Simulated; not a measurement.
# Sb2Y2Rh2, HSE06: a self-consistent calculation at fixed positions

Program: an electronic-structure code (development build), plane waves with its own PAW datasets. The cell is a known structure type with other elements put in, at an estimated volume. It was generated, and needn't be a real material.

## Input

Lengths are in Å, energies in eV and positions fractional. Keys for the starting density, mixing and convergence are left out.

```yaml
crystal:
  lattice:
    - [4.520315, 0.0, 0.0]
    - [-2.260158, 3.914711, 0.0]
    - [0.0, 0.0, 7.954827]
  atoms:
    - { symbol: Sb, position: [0.3333, 0.6667, 0.775] }
    - { symbol: Sb, position: [0.6666, 0.3333, 0.275] }
    - { symbol: "Y", position: [0.0, 0.0, 0.0] }
    - { symbol: "Y", position: [0.0, 0.0, 0.5] }
    - { symbol: Rh, position: [0.3333, 0.6667, 0.234] }
    - { symbol: Rh, position: [0.6666, 0.3333, 0.734] }
kpoints:
  mp_grid: { grid: [3, 3, 1], shift: [0, 0, 0] }
magnetization:
  spin_polarized: false
scf:
  occupations: { method: fermi_dirac }
hamiltonian:
  pseudopotentials: { kind: paw }
  xc: hse06
basis:
  ecutwfc: 420
```

## Result

The hybrid ran on the mesh above. Its free energy and density were then corrected to a 5×5×3 mesh, by adding the change that a PBE run showed between the two meshes.

- Free energy: -33495.5430 eV per cell, -5582.5905 eV per atom (its zero depends on the PAW datasets)
- Valence electrons: 86
- k-points at the start of the run: 4
- Spin: not polarised

Electrons near each atom are the smooth valence density's integral over a sphere (radii in Å: Sb 1.40, Y 1.40, Rh 1.40). The spheres may overlap, only waves up to 11 Å⁻¹ are summed, and the values aren't ionic charges.

| Atom | Electrons |
|---|---|
| Sb 1 | 13.28 |
| Sb 2 | 13.28 |
| Y 3 | 8.70 |
| Y 4 | 8.70 |
| Rh 5 | 16.35 |
| Rh 6 | 16.35 |

Long-wave Fourier components of the smooth valence density, as its integral over the cell times exp(-iG·r), in electrons:

| h k l | d, Å | Re | Im |
|---|---|---|---|
| 0 0 2 | 3.977 | -32.5 | 1.53 |
| 0 1 0 | 3.915 | -10.3 | 0.00 |
| 1 0 0 | 3.915 | -10.3 | -0.01 |
| 1 -1 0 | 3.915 | -10.3 | -0.01 |
| 0 1 1 | 3.512 | 3.81 | 4.84 |
| 0 1 -1 | 3.512 | -3.81 | 4.84 |
| 1 0 1 | 3.512 | -3.81 | -4.84 |
| 1 0 -1 | 3.512 | 3.82 | -4.84 |
| 1 -1 1 | 3.512 | 3.81 | 4.84 |
| 1 -1 -1 | 3.512 | -3.82 | 4.84 |
| 0 1 2 | 2.790 | 27.2 | -0.59 |
| 0 1 -2 | 2.790 | 27.2 | 0.59 |
| 1 0 2 | 2.790 | 27.2 | -0.58 |
| 1 0 -2 | 2.790 | 27.2 | 0.59 |

This state isn't known to be the ground state.
